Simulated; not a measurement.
# RbO3Cl, Hartree-Fock: a self-consistent calculation at fixed positions

Program: an electronic-structure code (development build), plane waves with its own PAW datasets. The cell matches entry 1524107 of the Crystallography Open Database, at 1.015 times its volume per atom.

## Input

Lengths are in Å, energies in eV and positions fractional. Keys for the starting density, mixing and convergence are left out.

```yaml
crystal:
  lattice:
    - [3.061123, 1.767341, 2.737856]
    - [-3.061123, 1.767341, 2.737856]
    - [0.0, -3.534682, 2.737856]
  atoms:
    - { symbol: Rb, position: [0.0, 0.0, 0.0] }
    - { symbol: O, position: [0.5277, 0.1389, 0.5277] }
    - { symbol: O, position: [0.5277, 0.5277, 0.1389] }
    - { symbol: O, position: [0.1389, 0.5277, 0.5277] }
    - { symbol: Cl, position: [0.4668, 0.4668, 0.4668] }
kpoints:
  mp_grid: { grid: [3, 3, 3], shift: [0, 0, 0] }
magnetization:
  spin_polarized: false
scf:
  occupations: { method: fermi_dirac, width: 0.1159 }
hamiltonian:
  pseudopotentials: { kind: paw }
  xc: hf
basis:
  ecutwfc: 420
```

## Result

The hybrid ran on the mesh above. Its free energy and density were then corrected to a 4×4×4 mesh, by adding the change that a PBE run showed between the two meshes.

- Free energy: -5964.9526 eV per cell, -1192.9905 eV per atom (its zero depends on the PAW datasets)
- Valence electrons: 34
- k-points at the start of the run: 6
- Spin: not polarised

Electrons near each atom are the smooth valence density's integral over a sphere (radii in Å: Rb 1.40, O 0.95, Cl 1.28). The spheres may overlap, only waves up to 11 Å⁻¹ are summed, and the values aren't ionic charges.

| Atom | Electrons |
|---|---|
| Rb 1 | 7.44 |
| O 2 | 5.99 |
| O 3 | 5.99 |
| O 4 | 5.99 |
| Cl 5 | 8.94 |

Long-wave Fourier components of the smooth valence density, as its integral over the cell times exp(-iG·r), in electrons:

| h k l | d, Å | Re | Im |
|---|---|---|---|
| 0 1 0 | 4.455 | -5.55 | -3.13 |
| 1 0 0 | 4.455 | -5.55 | -3.13 |
| 0 0 1 | 4.455 | -5.55 | -3.13 |
| 1 1 0 | 3.247 | 7.37 | 7.82 |
| 0 1 1 | 3.247 | 7.37 | 7.82 |
| 1 0 1 | 3.247 | 7.37 | 7.82 |
| 0 1 -1 | 3.061 | 4.90 | 0.00 |
| 1 0 -1 | 3.061 | 4.90 | 0.00 |
| 1 -1 0 | 3.061 | 4.90 | 0.00 |
| 1 1 1 | 2.738 | 5.87 | -13.2 |
| 1 1 -1 | 2.523 | 9.44 | -4.48 |
| 1 -1 1 | 2.523 | 9.44 | -4.48 |
| 1 -1 -1 | 2.523 | 9.44 | 4.48 |
| 0 2 0 | 2.227 | 9.98 | -5.38 |

This state isn't known to be the ground state.
